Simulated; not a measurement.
# TmCl2, PBE +U with spin-orbit coupling: a self-consistent calculation at fixed positions

Program: an electronic-structure code (development build), plane waves with its own PAW datasets. The cell is a known structure type with other elements put in, at an estimated volume, with no exact symmetry. It was generated, and needn't be a real material.

## Input

Lengths are in Å, energies in eV and positions fractional. Keys for the starting density, mixing and convergence are left out.

```yaml
crystal:
  lattice:
    - [0.0, 3.23135104, 3.23135104]
    - [3.23135104, 0.0, 3.23135104]
    - [3.23135104, 3.23135104, 0.0]
  atoms:
    - { symbol: Tm, position: [0.964404853, 0.036844115, 0.998896204] }
    - { symbol: Cl, position: [0.248109933, 0.294415254, 0.237033804] }
    - { symbol: Cl, position: [0.74029856, 0.730533495, 0.770794699] }
kpoints:
  mp_grid: { grid: [5, 5, 5], shift: [0.0, 0.0, 0.0] }
magnetization:
  noncollinear: true
  spin_orbit: true
scf:
  occupations: { method: fermi_dirac, width: 0.0476 }
hamiltonian:
  pseudopotentials: { kind: paw_fr }
  xc: pbe
  hubbard:
    projectors: all-electron-ortho-atomic
    sites: [{ species: Tm, l: f, u_eff: 6.4 }]
basis:
  ecutwfc: 420
```

## Result

- Free energy: -15089.9095 eV per cell, -5029.9698 eV per atom (its zero depends on the PAW datasets)
- Energy extrapolated to zero smearing: -15089.8758 eV per cell
- Valence electrons: 37
- k-points at the start of the run: 63
- Spin: spinor wavefunctions, with every site's spin moment under 0.01 μB

Electrons near each atom are the smooth valence density's integral over a sphere (radii in Å: Tm 1.40, Cl 1.28). The spheres may overlap, only waves up to 11 Å⁻¹ are summed, and the values aren't ionic charges.

| Atom | Electrons |
|---|---|
| Tm 1 | 20.91 |
| Cl 2 | 6.34 |
| Cl 3 | 6.35 |

Eigenvalues of the Hubbard occupation matrices (spin and orbital together):

- Tm 1 4f: 0.47 0.47 1.00 1.00 1.00 1.00 1.00 1.00 1.00 1.00 1.00 1.00 1.00 1.00

Long-wave Fourier components of the smooth valence density, as its integral over the cell times exp(-iG·r), in electrons:

| h k l | d, Å | Re | Im |
|---|---|---|---|
| 0 1 0 | 3.731 | 15.4 | -3.91 |
| 1 0 0 | 3.731 | 17.0 | 3.91 |
| 1 1 1 | 3.731 | 18.8 | -0.09 |
| 0 0 1 | 3.731 | 18.6 | 0.10 |
| 0 1 1 | 3.231 | 8.36 | -2.90 |
| 1 0 1 | 3.231 | 8.29 | 3.72 |
| 1 1 0 | 3.231 | 8.89 | 0.19 |
| 1 1 2 | 2.285 | 17.5 | -0.30 |
| 1 2 1 | 2.285 | 16.9 | -3.63 |
| 1 -1 0 | 2.285 | 16.0 | 6.29 |
| 2 1 1 | 2.285 | 17.1 | 2.81 |
| 0 1 -1 | 2.285 | 16.9 | -3.34 |
| 1 0 -1 | 2.285 | 17.1 | 3.11 |
| 0 1 2 | 1.949 | 11.2 | -2.48 |

A later search on this cell and these settings reached a lower state, so the state above isn't the ground state. An open f shell has many self-consistent states, and a run often ends in a higher one.
